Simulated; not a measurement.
# La4S8, r2SCAN: a self-consistent calculation at fixed positions

Program: an electronic-structure code (development build), plane waves with its own PAW datasets. The cell is a known structure type with other elements put in, then strained and with its atoms displaced. It was generated, and needn't be a real material.

## Input

Lengths are in Å, energies in eV and positions fractional. Keys for the starting density, mixing and convergence are left out.

```yaml
crystal:
  lattice:
    - [7.663706, -0.020957, 0.202568]
    - [-0.010479, 3.833029, -0.038628]
    - [0.19229, -0.077558, 8.427667]
  atoms:
    - { symbol: La, position: [0.380475, 0.198363, 0.228398] }
    - { symbol: La, position: [0.139502, 0.732359, 0.769148] }
    - { symbol: La, position: [0.635699, 0.812476, 0.768785] }
    - { symbol: La, position: [0.87601, 0.276178, 0.230408] }
    - { symbol: S, position: [0.610462, 0.752977, 0.127285] }
    - { symbol: S, position: [0.875234, 0.262179, 0.863072] }
    - { symbol: S, position: [0.366978, 0.256119, 0.848101] }
    - { symbol: S, position: [0.127878, 0.742728, 0.15174] }
    - { symbol: S, position: [0.390873, 0.648644, 0.4913] }
    - { symbol: S, position: [0.118928, 0.166085, 0.495683] }
    - { symbol: S, position: [0.617584, 0.343593, 0.498947] }
    - { symbol: S, position: [0.877801, 0.868462, 0.486489] }
kpoints:
  mp_grid: { grid: [3, 5, 2], shift: [0.0, 0.5, 0.5] }
magnetization:
  spin_polarized: false
scf:
  occupations: { method: fermi_dirac, width: 0.0631 }
  lower_state_search: "off"
hamiltonian:
  pseudopotentials: { kind: paw }
  xc: r2scan
total_charge: -1
basis:
  ecutwfc: 500
```

## Result

- Free energy: -32316.3330 eV per cell, -2693.0277 eV per atom (its zero depends on the PAW datasets)
- Energy extrapolated to zero smearing: -32316.3195 eV per cell
- Valence electrons: 93
- k-points at the start of the run: 15
- Spin: not polarised

Electrons near each atom are the smooth valence density's integral over a sphere (radii in Å: La 1.40, S 1.32). The spheres may overlap, only waves up to 11 Å⁻¹ are summed, and the values aren't ionic charges.

| Atom | Electrons |
|---|---|
| La 1 | 8.40 |
| La 2 | 8.34 |
| La 3 | 8.34 |
| La 4 | 8.34 |
| S 5 | 5.58 |
| S 6 | 5.55 |
| S 7 | 5.59 |
| S 8 | 5.57 |
| S 9 | 5.57 |
| S 10 | 5.51 |
| S 11 | 5.58 |
| S 12 | 5.55 |

Long-wave Fourier components of the smooth valence density, as its integral over the cell times exp(-iG·r), in electrons:

| h k l | d, Å | Re | Im |
|---|---|---|---|
| 0 0 1 | 8.418 | -3.24 | -0.69 |
| 1 0 0 | 7.657 | -0.86 | -0.31 |
| 1 0 1 | 5.808 | -0.06 | -0.31 |
| 1 0 -1 | 5.531 | -0.14 | 0.25 |
| 0 0 2 | 4.209 | -12.1 | 1.11 |
| 0 1 0 | 3.833 | 2.03 | -0.68 |
| 2 0 0 | 3.829 | 0.29 | 0.15 |
| 1 0 2 | 3.768 | -0.61 | 2.51 |
| 1 0 -2 | 3.614 | -0.10 | 0.42 |
| 2 0 1 | 3.551 | 8.71 | -2.70 |
| 0 1 -1 | 3.513 | 8.44 | 0.34 |
| 0 1 1 | 3.463 | -8.48 | 0.83 |
| 1 -1 0 | 3.434 | 1.24 | 1.34 |
| 2 0 -1 | 3.422 | -10.7 | 2.66 |

This state isn't known to be the ground state.
